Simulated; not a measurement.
# HgLu, PBE: a self-consistent calculation at fixed positions

Program: an electronic-structure code (development build), plane waves with its own PAW datasets. The cell matches entry 1523433 of the Crystallography Open Database, at 1.042 times its volume per atom.

## Input

Lengths are in Å, energies in eV and positions fractional. Keys for the starting density, mixing and convergence are left out.

```yaml
crystal:
  lattice:
    - [3.656679, 0.0, 0.0]
    - [0.0, 3.656679, 0.0]
    - [0.0, 0.0, 3.656679]
  atoms:
    - { symbol: Hg, position: [0.0, 0.0, 0.0] }
    - { symbol: Lu, position: [0.5, 0.5, 0.5] }
kpoints:
  mp_grid: { grid: [5, 5, 5], shift: [0.0, 0.0, 0.0] }
magnetization:
  spin_polarized: false
scf:
  occupations: { method: fermi_dirac, width: 0.0177 }
  lower_state_search: "off"
hamiltonian:
  pseudopotentials: { kind: paw }
  xc: pbe
basis:
  ecutwfc: 420
```

## Result

- Free energy: -28546.6823 eV per cell, -14273.3411 eV per atom (its zero depends on the PAW datasets)
- Energy extrapolated to zero smearing: -28546.6799 eV per cell
- Valence electrons: 45
- k-points at the start of the run: 10
- Spin: not polarised

Electrons near each atom are the smooth valence density's integral over a sphere (radii in Å: Hg 1.40, Lu 1.40). The spheres may overlap, only waves up to 11 Å⁻¹ are summed, and the values aren't ionic charges.

| Atom | Electrons |
|---|---|
| Hg 1 | 18.72 |
| Lu 2 | 22.75 |

Long-wave Fourier components of the smooth valence density, as its integral over the cell times exp(-iG·r), in electrons:

| h k l | d, Å | Re | Im |
|---|---|---|---|
| 0 0 1 | 3.657 | -4.53 | 0.00 |
| 0 1 0 | 3.657 | -4.53 | 0.00 |
| 1 0 0 | 3.657 | -4.53 | 0.00 |
| 0 1 1 | 2.586 | 26.4 | 0.00 |
| 0 1 -1 | 2.586 | 26.4 | 0.00 |
| 1 0 1 | 2.586 | 26.4 | 0.00 |
| 1 0 -1 | 2.586 | 26.4 | 0.00 |
| 1 1 0 | 2.586 | 26.4 | 0.00 |
| 1 -1 0 | 2.586 | 26.4 | 0.00 |
| 1 1 1 | 2.111 | -4.96 | 0.00 |
| 1 1 -1 | 2.111 | -4.96 | 0.00 |
| 1 -1 1 | 2.111 | -4.96 | 0.00 |
| 1 -1 -1 | 2.111 | -4.96 | 0.00 |
| 0 0 2 | 1.828 | 18.0 | 0.00 |

This state isn't known to be the ground state.
